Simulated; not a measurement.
# SrAu5, PBE: a self-consistent calculation at fixed positions

Program: an electronic-structure code (development build), plane waves with its own PAW datasets. The cell is strained, with displaced atoms. It was generated, and needn't be a real material.

## Input

Lengths are in Å, energies in eV and positions fractional. Keys for the starting density, mixing and convergence are left out.

```yaml
crystal:
  lattice:
    - [2.730141, 4.898299, -0.0105]
    - [-2.572965, 4.807553, 0.031819]
    - [-0.034715, 0.010097, 4.564361]
  atoms:
    - { symbol: Sr, position: [0.988601, 0.007541, 0.04949] }
    - { symbol: Au, position: [0.36736, 0.293737, 0.096172] }
    - { symbol: Au, position: [0.647779, 0.689143, 0.997546] }
    - { symbol: Au, position: [0.504799, 0.496352, 0.455624] }
    - { symbol: Au, position: [0.514317, 0.022207, 0.473838] }
    - { symbol: Au, position: [0.005463, 0.49679, 0.468222] }
kpoints:
  mp_grid: { grid: [4, 4, 4], shift: [0.5, 0.0, 0.0] }
magnetization:
  spin_polarized: false
scf:
  occupations: { method: fermi_dirac }
  lower_state_search: "off"
hamiltonian:
  pseudopotentials: { kind: paw }
  xc: pbe
basis:
  ecutwfc: 420
```

## Result

- Free energy: -69287.6676 eV per cell, -11547.9446 eV per atom (its zero depends on the PAW datasets)
- Energy extrapolated to zero smearing: -69287.6393 eV per cell
- Valence electrons: 105
- k-points at the start of the run: 32
- Spin: not polarised

Electrons near each atom are the smooth valence density's integral over a sphere (radii in Å: Sr 1.40, Au 1.40). The spheres may overlap, only waves up to 11 Å⁻¹ are summed, and the values aren't ionic charges.

| Atom | Electrons |
|---|---|
| Sr 1 | 8.10 |
| Au 2 | 18.79 |
| Au 3 | 18.01 |
| Au 4 | 18.20 |
| Au 5 | 18.63 |
| Au 6 | 18.13 |

Long-wave Fourier components of the smooth valence density, as the integral over the cell of the density times exp(-iG·r), in electrons:

| h k l | d, Å | Re | Im |
|---|---|---|---|
| 1 1 0 | 4.851 | -24.6 | 3.72 |
| 1 0 0 | 4.718 | -28.1 | 2.79 |
| 0 1 0 | 4.588 | -18.5 | -3.62 |
| 0 0 1 | 4.564 | -10.3 | -20.2 |
| 1 1 1 | 3.332 | 12.1 | -1.68 |
| 1 1 -1 | 3.316 | -1.59 | -8.00 |
| 1 0 -1 | 3.300 | 7.58 | -4.43 |
| 0 1 1 | 3.261 | 1.92 | 7.95 |
| 1 0 1 | 3.261 | -2.69 | 7.82 |
| 0 1 -1 | 3.210 | 16.7 | -0.48 |
| 2 1 0 | 2.803 | 14.3 | -3.00 |
| 1 2 0 | 2.721 | 14.8 | 4.90 |
| 1 -1 0 | 2.650 | 12.7 | -2.01 |
| 2 2 0 | 2.425 | 22.0 | -4.48 |

This state isn't known to be the ground state.
